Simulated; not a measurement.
# N8, PBE: a self-consistent calculation at fixed positions

Program: an electronic-structure code (development build), plane waves with its own PAW datasets. The cell is strained, with displaced atoms. It was generated, and needn't be a real material.

## Input

Lengths are in Å, energies in eV and positions fractional. Keys for the starting density, mixing and convergence are left out.

```yaml
crystal:
  lattice:
    - [5.60700608, 0.03010919, 0.0610159]
    - [0.03010919, 5.60626726, -0.02324911]
    - [0.0610159, -0.02324911, 5.56817417]
  atoms:
    - { symbol: "N", position: [0.0529552, 0.06429155, 0.06180469] }
    - { symbol: "N", position: [0.43728457, 0.94658298, 0.56172442] }
    - { symbol: "N", position: [0.55244217, 0.46148684, 0.94925111] }
    - { symbol: "N", position: [0.93402577, 0.55623585, 0.44468276] }
    - { symbol: "N", position: [0.94761074, 0.93572108, 0.94380985] }
    - { symbol: "N", position: [0.57004255, 0.04740185, 0.44619755] }
    - { symbol: "N", position: [0.44874902, 0.55872382, 0.05598247] }
    - { symbol: "N", position: [0.04429361, 0.44279442, 0.55578154] }
kpoints:
  mp_grid: { grid: [3, 3, 3], shift: [0.5, 0.5, 0.0] }
magnetization:
  spin_polarized: false
scf:
  occupations: { method: fermi_dirac }
  lower_state_search: "off"
hamiltonian:
  pseudopotentials: { kind: paw }
  xc: pbe
basis:
  ecutwfc: 420
```

## Result

- Free energy: -3070.5024 eV per cell, -383.8128 eV per atom (its zero depends on the PAW datasets)
- Energy extrapolated to zero smearing: -3070.5024 eV per cell
- Valence electrons: 40
- k-points at the start of the run: 14
- Spin: not polarised

Electrons near each atom are the smooth valence density's integral over a sphere (radii in Å: N 1.02). The spheres may overlap, only waves up to 11 Å⁻¹ are summed, and the values aren't ionic charges.

| Atom | Electrons |
|---|---|
| N 1 | 5.34 |
| N 2 | 5.40 |
| N 3 | 6.02 |
| N 4 | 5.57 |
| N 5 | 5.34 |
| N 6 | 5.40 |
| N 7 | 6.02 |
| N 8 | 5.57 |

Long-wave Fourier components of the smooth valence density, as its integral over the cell times exp(-iG·r), in electrons:

| h k l | d, Å | Re | Im |
|---|---|---|---|
| 0 1 0 | 5.606 | -0.22 | 0.66 |
| 1 0 0 | 5.606 | 0.20 | 0.76 |
| 0 0 1 | 5.567 | 0.03 | -0.06 |
| 1 0 1 | 3.994 | -0.12 | -0.71 |
| 1 1 0 | 3.986 | 0.06 | -1.07 |
| 0 1 -1 | 3.967 | -0.21 | 0.27 |
| 1 -1 0 | 3.942 | 0.39 | 0.30 |
| 0 1 1 | 3.933 | -0.66 | 0.45 |
| 1 0 -1 | 3.908 | -0.66 | -0.48 |
| 1 1 1 | 3.255 | 22.4 | -0.34 |
| 1 -1 1 | 3.250 | 23.1 | -0.08 |
| 1 1 -1 | 3.226 | 22.2 | 0.30 |
| 1 -1 -1 | 3.185 | 22.1 | 0.70 |
| 0 2 0 | 2.803 | 18.5 | -0.42 |

This state isn't known to be the ground state.
